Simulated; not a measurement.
# Cs2O4H6, PBE: a self-consistent calculation at fixed positions

Program: an electronic-structure code (development build), plane waves with its own PAW datasets. The cell is disordered. It was generated, and needn't be a real material.

## Input

Lengths are in Å, energies in eV and positions fractional. Keys for the starting density, mixing and convergence are left out.

```yaml
crystal:
  lattice:
    - [5.158992, 0.62695, 0.55285]
    - [-0.994642, 5.203583, -0.360196]
    - [0.218595, -0.133706, 5.505679]
  atoms:
    - { symbol: Cs, position: [0.85372, 0.455043, 0.301178] }
    - { symbol: Cs, position: [0.123701, 0.01308, 0.719596] }
    - { symbol: O, position: [0.183705, 0.533255, 0.858745] }
    - { symbol: O, position: [0.631056, 0.684783, 0.950696] }
    - { symbol: O, position: [0.48432, 0.422973, 0.813215] }
    - { symbol: O, position: [0.509204, 0.191114, 0.008833] }
    - { symbol: H, position: [0.504009, 0.000718, 0.191834] }
    - { symbol: H, position: [0.584212, 0.94993, 0.387816] }
    - { symbol: H, position: [0.631093, 0.954001, 0.901802] }
    - { symbol: H, position: [0.356714, 0.400201, 0.285703] }
    - { symbol: H, position: [0.71121, 0.27225, 0.805438] }
    - { symbol: H, position: [0.544633, 0.789572, 0.740469] }
kpoints:
  mp_grid: { grid: [4, 4, 4], shift: [0.0, 0.5, 0.0] }
magnetization:
  spin_polarized: false
scf:
  occupations: { method: fermi_dirac }
  lower_state_search: "off"
hamiltonian:
  pseudopotentials: { kind: paw }
  xc: pbe
basis:
  ecutwfc: 420
```

## Result

- Free energy: -13689.7248 eV per cell, -1140.8104 eV per atom (its zero depends on the PAW datasets)
- Energy extrapolated to zero smearing: -13689.6784 eV per cell
- Valence electrons: 48
- k-points at the start of the run: 32
- Spin: not polarised

Electrons near each atom are the smooth valence density's integral over a sphere (radii in Å: Cs 1.40, O 0.95, H 0.66). The spheres may overlap, only waves up to 11 Å⁻¹ are summed, and the values aren't ionic charges.

| Atom | Electrons |
|---|---|
| Cs 1 | 6.73 |
| Cs 2 | 6.76 |
| O 3 | 5.42 |
| O 4 | 5.44 |
| O 5 | 5.43 |
| O 6 | 5.49 |
| H 7 | 0.53 |
| H 8 | 0.58 |
| H 9 | 0.56 |
| H 10 | 0.52 |
| H 11 | 0.53 |
| H 12 | 0.50 |

Long-wave Fourier components of the smooth valence density, as its integral over the cell times exp(-iG·r), in electrons:

| h k l | d, Å | Re | Im |
|---|---|---|---|
| 0 0 1 | 5.434 | 13.4 | 10.6 |
| 0 1 0 | 5.274 | -8.42 | -3.65 |
| 1 0 0 | 5.164 | -7.92 | 0.58 |
| 1 0 1 | 4.026 | -2.00 | -1.82 |
| 0 1 -1 | 3.966 | -2.40 | -0.36 |
| 1 -1 0 | 3.808 | 2.43 | -4.14 |
| 0 1 1 | 3.626 | -5.51 | -0.62 |
| 1 1 0 | 3.581 | -1.09 | 1.52 |
| 1 0 -1 | 3.513 | -16.7 | 2.82 |
| 1 -1 1 | 3.392 | 0.14 | 8.43 |
| 1 1 1 | 3.037 | -5.69 | 11.4 |
| 1 1 -1 | 2.946 | 1.29 | -0.60 |
| 1 -1 -1 | 2.902 | 3.56 | -6.89 |
| 0 0 2 | 2.717 | -1.84 | 10.4 |

This state isn't known to be the ground state.
